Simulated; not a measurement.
# Ga2Cu, a composed functional +U: a self-consistent calculation at fixed positions

Program: an electronic-structure code (development build), plane waves with its own PAW datasets. The cell is disordered. It was generated, and needn't be a real material.

## Input

Lengths are in Å, energies in eV and positions fractional. Keys for the starting density, mixing and convergence are left out.

```yaml
crystal:
  lattice:
    - [3.147483, 0.447105, 0.204074]
    - [-0.083781, 4.013388, -1.095393]
    - [0.1568, 0.305662, 4.143663]
  atoms:
    - { symbol: Ga, position: [0.045675, 0.613318, 0.857998] }
    - { symbol: Ga, position: [0.040914, 0.244562, 0.27696] }
    - { symbol: Cu, position: [0.563859, 0.807819, 0.434346] }
kpoints:
  mp_grid: { grid: [6, 5, 5], shift: [0.5, 0.0, 0.5] }
magnetization:
  spin_polarized: false
scf:
  occupations: { method: cold, width: 0.0372 }
  lower_state_search: "off"
hamiltonian:
  pseudopotentials: { kind: paw }
  xc: { exchange: r2scan, correlation: pbe }
  hubbard:
    projectors: all-electron-ortho-atomic
    sites: [{ species: Cu, l: d, u_eff: 2.08 }]
basis:
  ecutwfc: 500
```

## Result

- Free energy: -14209.0433 eV per cell, -4736.3478 eV per atom (its zero depends on the PAW datasets)
- Energy extrapolated to zero smearing: -14209.0434 eV per cell
- Valence electrons: 45
- k-points at the start of the run: 75
- Spin: not polarised

Electrons near each atom are the smooth valence density's integral over a sphere (radii in Å: Ga 1.40, Cu 1.40). The spheres may overlap, only waves up to 11 Å⁻¹ are summed, and the values aren't ionic charges.

| Atom | Electrons |
|---|---|
| Ga 1 | 12.01 |
| Ga 2 | 12.03 |
| Cu 3 | 18.55 |

Eigenvalues of the Hubbard occupation matrices (for one spin):

- Cu 3 3d: 0.95 0.97 0.98 0.98 0.99

Long-wave Fourier components of the smooth valence density, as its integral over the cell times exp(-iG·r), in electrons:

| h k l | d, Å | Re | Im |
|---|---|---|---|
| 0 1 0 | 4.052 | -1.73 | 11.6 |
| 0 0 1 | 4.044 | -10.1 | -8.67 |
| 0 1 -1 | 3.211 | -1.03 | 0.54 |
| 1 0 0 | 3.142 | 4.20 | 0.83 |
| 1 0 1 | 2.659 | 17.2 | -2.74 |
| 1 1 0 | 2.646 | -16.0 | -11.1 |
| 0 1 1 | 2.607 | -15.8 | -14.0 |
| 1 -1 0 | 2.347 | -4.41 | 17.0 |
| 1 0 -1 | 2.335 | 12.4 | -8.65 |
| 1 -1 1 | 2.255 | 9.37 | -22.2 |
| 1 1 -1 | 2.236 | 21.3 | 11.4 |
| 1 1 1 | 2.192 | -10.0 | 15.1 |
| 0 2 0 | 2.026 | -14.5 | 0.24 |
| 0 0 2 | 2.022 | -0.26 | 17.5 |

This state isn't known to be the ground state.
